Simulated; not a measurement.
# CaTe, PBEsol: a self-consistent calculation at fixed positions

Program: an electronic-structure code (development build), plane waves with its own PAW datasets. The cell is a known structure type with other elements put in, at an estimated volume. It was generated, and needn't be a real material.

## Input

Lengths are in Å, energies in eV and positions fractional. Keys for the starting density, mixing and convergence are left out.

```yaml
crystal:
  lattice:
    - [0.0, 3.167589, 3.167589]
    - [3.167589, 0.0, 3.167589]
    - [3.167589, 3.167589, 0.0]
  atoms:
    - { symbol: Ca, position: [0.0, 0.0, 0.0] }
    - { symbol: Te, position: [0.5, 0.5, 0.5] }
kpoints:
  mp_grid: { grid: [5, 5, 5], shift: [0.0, 0.0, 0.0] }
magnetization:
  spin_polarized: false
scf:
  occupations: { method: fermi_dirac, width: 0.0822 }
  lower_state_search: "off"
hamiltonian:
  pseudopotentials: { kind: paw }
  xc: pbesol
basis:
  ecutwfc: 420
```

## Result

- Free energy: -8698.5574 eV per cell, -4349.2787 eV per atom (its zero depends on the PAW datasets)
- Energy extrapolated to zero smearing: -8698.5574 eV per cell
- Valence electrons: 26
- k-points at the start of the run: 10
- Spin: not polarised

Electrons near each atom are the smooth valence density's integral over a sphere (radii in Å: Ca 1.40, Te 1.40). The spheres may overlap, only waves up to 11 Å⁻¹ are summed, and the values aren't ionic charges.

| Atom | Electrons |
|---|---|
| Ca 1 | 8.40 |
| Te 2 | 14.24 |

Long-wave Fourier components of the smooth valence density, as its integral over the cell times exp(-iG·r), in electrons:

| h k l | d, Å | Re | Im |
|---|---|---|---|
| 0 0 1 | 3.658 | -4.58 | 0.00 |
| 0 1 0 | 3.658 | -4.58 | 0.00 |
| 1 0 0 | 3.658 | -4.58 | 0.00 |
| 1 1 1 | 3.658 | -4.58 | 0.00 |
| 0 1 1 | 3.168 | 15.7 | 0.00 |
| 1 0 1 | 3.168 | 15.7 | 0.00 |
| 1 1 0 | 3.168 | 15.7 | 0.00 |
| 0 1 -1 | 2.240 | 11.1 | 0.00 |
| 1 0 -1 | 2.240 | 11.1 | 0.00 |
| 1 1 2 | 2.240 | 11.1 | 0.00 |
| 1 2 1 | 2.240 | 11.1 | 0.00 |
| 1 -1 0 | 2.240 | 11.1 | 0.00 |
| 2 1 1 | 2.240 | 11.1 | 0.00 |
| 1 1 -1 | 1.910 | -2.20 | 0.00 |

This state isn't known to be the ground state.
